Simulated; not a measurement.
# OsI2, PBEsol: a self-consistent calculation at fixed positions

Program: an electronic-structure code (development build), plane waves with its own PAW datasets. The cell is a known structure type with other elements put in, at an estimated volume. It was generated, and needn't be a real material.

## Input

Lengths are in Å, energies in eV and positions fractional. Keys for the starting density, mixing and convergence are left out.

```yaml
crystal:
  lattice:
    - [3.943389, 0.0, 0.0]
    - [-1.971694, 3.415076, 0.0]
    - [-1.971694, 1.138359, 6.62462]
  atoms:
    - { symbol: Os, position: [0.0, 0.0, 0.0] }
    - { symbol: I, position: [0.25, 0.75, 0.75] }
    - { symbol: I, position: [0.75, 0.25, 0.25] }
kpoints:
  mp_grid: { grid: [5, 5, 3], shift: [0.0, 0.0, 0.0] }
magnetization:
  spin_polarized: false
scf:
  occupations: { method: cold, width: 0.2161 }
  lower_state_search: "off"
hamiltonian:
  pseudopotentials: { kind: paw }
  xc: pbesol
basis:
  ecutwfc: 420
```

## Result

- Free energy: -26113.6434 eV per cell, -8704.5478 eV per atom (its zero depends on the PAW datasets)
- Energy extrapolated to zero smearing: -26113.6434 eV per cell
- Valence electrons: 50
- k-points at the start of the run: 24
- Spin: not polarised

Electrons near each atom are the smooth valence density's integral over a sphere (radii in Å: Os 1.40, I 1.40). The spheres may overlap, only waves up to 11 Å⁻¹ are summed, and the values aren't ionic charges.

| Atom | Electrons |
|---|---|
| Os 1 | 14.62 |
| I 2 | 15.08 |
| I 3 | 15.08 |

Long-wave Fourier components of the smooth valence density, as the integral over the cell of the density times exp(-iG·r), in electrons:

| h k l | d, Å | Re | Im |
|---|---|---|---|
| 0 0 1 | 6.625 | 14.2 | 0.00 |
| 0 1 0 | 3.366 | 10.1 | 0.00 |
| 1 0 0 | 3.366 | 10.1 | 0.00 |
| 1 -1 -1 | 3.366 | 10.1 | 0.00 |
| 0 0 2 | 3.312 | -11.7 | 0.00 |
| 0 1 1 | 3.230 | -11.6 | 0.00 |
| 1 0 -1 | 3.230 | -11.6 | 0.00 |
| 1 -1 0 | 3.230 | -11.6 | 0.00 |
| 0 1 -1 | 2.814 | 27.4 | 0.00 |
| 1 0 1 | 2.814 | 27.4 | 0.00 |
| 1 -1 -2 | 2.814 | 27.4 | 0.00 |
| 0 1 2 | 2.590 | 7.69 | 0.00 |
| 1 0 -2 | 2.590 | 7.69 | 0.00 |
| 1 -1 1 | 2.590 | 7.69 | 0.00 |

This state isn't known to be the ground state.
